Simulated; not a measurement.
# F6NiBa2, PBE: a self-consistent calculation at fixed positions

Program: an electronic-structure code (development build), plane waves with its own PAW datasets. The cell is a known structure type with other elements put in, at an estimated volume. It was generated, and needn't be a real material.

## Input

Lengths are in Å, energies in eV and positions fractional. Keys for the starting density, mixing and convergence are left out.

```yaml
crystal:
  lattice:
    - [0.0, 4.196748, 4.196748]
    - [4.196748, 0.0, 4.196748]
    - [4.196748, 4.196748, 0.0]
  atoms:
    - { symbol: F, position: [0.798, 0.202, 0.202] }
    - { symbol: F, position: [0.202, 0.798, 0.202] }
    - { symbol: F, position: [0.202, 0.798, 0.798] }
    - { symbol: F, position: [0.798, 0.202, 0.798] }
    - { symbol: F, position: [0.202, 0.202, 0.798] }
    - { symbol: F, position: [0.798, 0.798, 0.202] }
    - { symbol: Ni, position: [0.0, 0.0, 0.0] }
    - { symbol: Ba, position: [0.25, 0.25, 0.25] }
    - { symbol: Ba, position: [0.75, 0.75, 0.75] }
kpoints:
  mp_grid: { grid: [4, 4, 4], shift: [0.0, 0.0, 0.0] }
magnetization:
  spin_polarized: false
scf:
  occupations: { method: fermi_dirac, width: 0.0389 }
  lower_state_search: "off"
hamiltonian:
  pseudopotentials: { kind: paw }
  xc: pbe
basis:
  ecutwfc: 420
```

## Result

- Free energy: -22593.7344 eV per cell, -2510.4149 eV per atom (its zero depends on the PAW datasets)
- Energy extrapolated to zero smearing: -22593.7134 eV per cell
- Valence electrons: 80
- k-points at the start of the run: 8
- Spin: not polarised

Electrons near each atom are the smooth valence density's integral over a sphere (radii in Å: F 0.96, Ni 1.38, Ba 1.40). The spheres may overlap, only waves up to 11 Å⁻¹ are summed, and the values aren't ionic charges.

| Atom | Electrons |
|---|---|
| F 1 | 6.81 |
| F 2 | 6.81 |
| F 3 | 6.81 |
| F 4 | 6.81 |
| F 5 | 6.81 |
| F 6 | 6.81 |
| Ni 7 | 21.94 |
| Ba 8 | 7.27 |
| Ba 9 | 7.27 |

Long-wave Fourier components of the smooth valence density, as its integral over the cell times exp(-iG·r), in electrons:

| h k l | d, Å | Re | Im |
|---|---|---|---|
| 0 1 0 | 4.846 | 27.2 | 0.00 |
| 1 0 0 | 4.846 | 27.2 | 0.00 |
| 1 1 1 | 4.846 | 27.2 | 0.00 |
| 0 0 1 | 4.846 | 27.2 | 0.00 |
| 0 1 1 | 4.197 | 19.2 | 0.00 |
| 1 0 1 | 4.197 | 19.2 | 0.00 |
| 1 1 0 | 4.197 | 19.2 | 0.00 |
| 1 1 2 | 2.967 | 13.0 | 0.00 |
| 1 -1 0 | 2.967 | 13.0 | 0.00 |
| 0 1 -1 | 2.967 | 13.0 | 0.00 |
| 1 0 -1 | 2.967 | 13.0 | 0.00 |
| 1 2 1 | 2.967 | 13.0 | 0.00 |
| 2 1 1 | 2.967 | 13.0 | 0.00 |
| 0 1 2 | 2.531 | 10.4 | 0.00 |

This state isn't known to be the ground state.
